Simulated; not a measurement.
# Ag4Na4O4, a composed functional: a self-consistent calculation at fixed positions

Program: an electronic-structure code (development build), plane waves with its own PAW datasets. The cell is strained, with displaced atoms. It was generated, and needn't be a real material.

## Input

Lengths are in Å, energies in eV and positions fractional. Keys for the starting density, mixing and convergence are left out.

```yaml
crystal:
  lattice:
    - [0.086576, 0.034517, 4.533413]
    - [4.775117, -4.781269, 2.320377]
    - [4.644462, 4.73719, -2.141862]
  atoms:
    - { symbol: Ag, position: [0.167295, 0.002247, 0.316424] }
    - { symbol: Ag, position: [0.150102, 0.688387, 0.009943] }
    - { symbol: Ag, position: [0.851575, 0.012927, 0.693641] }
    - { symbol: Ag, position: [0.846957, 0.31318, 0.00768] }
    - { symbol: Na, position: [0.499217, 0.660799, 0.660113] }
    - { symbol: Na, position: [0.159345, 0.339362, 0.656332] }
    - { symbol: Na, position: [0.498953, 0.348665, 0.334053] }
    - { symbol: Na, position: [0.82942, 0.656804, 0.338122] }
    - { symbol: O, position: [0.99983, 0.30693, 0.307299] }
    - { symbol: O, position: [0.292173, 0.697574, 0.306064] }
    - { symbol: O, position: [0.001314, 0.697063, 0.690615] }
    - { symbol: O, position: [0.698199, 0.303972, 0.69775] }
kpoints:
  mp_grid: { grid: [5, 3, 3], shift: [0.5, 0.5, 0.5] }
magnetization:
  spin_polarized: false
scf:
  occupations: { method: gaussian, width: 0.0474 }
  lower_state_search: "off"
hamiltonian:
  pseudopotentials: { kind: paw }
  xc: { exchange: slater, correlation: lyp }
basis:
  ecutwfc: 420
```

## Result

- Free energy: -37623.2277 eV per cell, -3135.2690 eV per atom (its zero depends on the PAW datasets)
- Energy extrapolated to zero smearing: -37623.2277 eV per cell
- Valence electrons: 136
- k-points at the start of the run: 23
- Spin: not polarised

Electrons near each atom are the smooth valence density's integral over a sphere (radii in Å: Ag 1.40, Na 1.40, O 0.95). The spheres may overlap, only waves up to 11 Å⁻¹ are summed, and the values aren't ionic charges.

| Atom | Electrons |
|---|---|
| Ag 1 | 18.17 |
| Ag 2 | 18.20 |
| Ag 3 | 18.22 |
| Ag 4 | 18.22 |
| Na 5 | 8.47 |
| Na 6 | 8.48 |
| Na 7 | 8.48 |
| Na 8 | 8.50 |
| O 9 | 5.60 |
| O 10 | 5.60 |
| O 11 | 5.53 |
| O 12 | 5.59 |

Long-wave Fourier components of the smooth valence density, as the integral over the cell of the density times exp(-iG·r), in electrons:

| h k l | d, Å | Re | Im |
|---|---|---|---|
| 0 1 0 | 6.738 | -4.52 | -1.33 |
| 0 0 1 | 6.673 | -3.98 | -1.77 |
| 0 1 -1 | 4.776 | -13.8 | -1.39 |
| 0 1 1 | 4.707 | -11.2 | 1.96 |
| 1 1 0 | 4.145 | 33.6 | -2.35 |
| 1 0 0 | 4.118 | 34.0 | -0.77 |
| 1 1 -1 | 4.069 | 32.1 | 0.22 |
| 1 0 -1 | 4.023 | 33.8 | 0.77 |
| 0 2 0 | 3.369 | -18.0 | -1.98 |
| 0 0 2 | 3.336 | -18.9 | -2.13 |
| 1 1 1 | 3.147 | -8.22 | 3.22 |
| 1 0 1 | 3.146 | -7.98 | 1.97 |
| 1 2 0 | 3.139 | -7.60 | -2.08 |
| 1 2 -1 | 3.115 | -8.92 | -3.51 |

This state isn't known to be the ground state.
